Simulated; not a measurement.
# S5P2SeAg2, r2SCAN: a self-consistent calculation at fixed positions

Program: an electronic-structure code (development build), plane waves with its own PAW datasets. The cell is a crystal's, with a point defect. It was generated, and needn't be a real material.

## Input

Lengths are in Å, energies in eV and positions fractional. Keys for the starting density, mixing and convergence are left out.

```yaml
crystal:
  lattice:
    - [5.528391, 3.464182, 0.072866]
    - [5.508267, -3.431945, 0.057623]
    - [1.472728, -3.455284, -5.224825]
  atoms:
    - { symbol: S, position: [0.232528, 0.08899, 0.058404] }
    - { symbol: S, position: [0.803132, 0.885628, 0.942583] }
    - { symbol: P, position: [0.336854, 0.978265, 0.35386] }
    - { symbol: P, position: [0.610342, 0.089439, 0.537902] }
    - { symbol: S, position: [0.264155, 0.216255, 0.510746] }
    - { symbol: S, position: [0.681166, 0.816536, 0.491302] }
    - { symbol: Se, position: [0.332833, 0.609766, 0.636367] }
    - { symbol: S, position: [0.730087, 0.334422, 0.350499] }
    - { symbol: Ag, position: [0.309442, 0.676877, 0.034531] }
    - { symbol: Ag, position: [0.730469, 0.266733, 0.986152] }
kpoints:
  mp_grid: { grid: [4, 4, 4], shift: [0.5, 0.0, 0.5] }
magnetization:
  spin_polarized: false
scf:
  occupations: { method: fermi_dirac }
  lower_state_search: "off"
hamiltonian:
  pseudopotentials: { kind: paw }
  xc: r2scan
basis:
  ecutwfc: 500
```

## Result

- Free energy: -26729.7222 eV per cell, -2672.9722 eV per atom (its zero depends on the PAW datasets)
- Energy extrapolated to zero smearing: -26729.7219 eV per cell
- Valence electrons: 94
- k-points at the start of the run: 32
- Spin: not polarised

Electrons near each atom are the smooth valence density's integral over a sphere (radii in Å: S 1.32, P 1.39, Se 1.40, Ag 1.40). The spheres may overlap, only waves up to 11 Å⁻¹ are summed, and the values aren't ionic charges.

| Atom | Electrons |
|---|---|
| S 1 | 6.08 |
| S 2 | 5.38 |
| P 3 | 6.66 |
| P 4 | 6.13 |
| S 5 | 5.63 |
| S 6 | 6.16 |
| Se 7 | 15.26 |
| S 8 | 5.55 |
| Ag 9 | 18.03 |
| Ag 10 | 18.15 |

Long-wave Fourier components of the smooth valence density, as its integral over the cell times exp(-iG·r), in electrons:

| h k l | d, Å | Re | Im |
|---|---|---|---|
| 1 0 0 | 5.407 | -20.4 | -7.87 |
| 0 1 1 | 5.397 | -7.28 | -10.1 |
| 1 1 0 | 5.326 | 34.9 | 4.50 |
| 0 0 1 | 5.234 | 14.7 | 2.84 |
| 1 0 -1 | 4.802 | 1.90 | 8.82 |
| 0 1 0 | 4.769 | -5.91 | 2.50 |
| 1 1 1 | 4.346 | 16.5 | 4.23 |
| 1 -1 -1 | 3.448 | -6.68 | -3.47 |
| 1 1 -1 | 3.323 | 30.3 | -5.70 |
| 2 1 0 | 3.245 | -13.1 | -6.93 |
| 1 2 1 | 3.231 | -6.12 | -8.83 |
| 0 1 2 | 3.199 | 14.1 | 7.08 |
| 1 0 1 | 3.194 | 4.82 | 3.49 |
| 2 0 -1 | 2.903 | -11.0 | 2.88 |

This state isn't known to be the ground state.
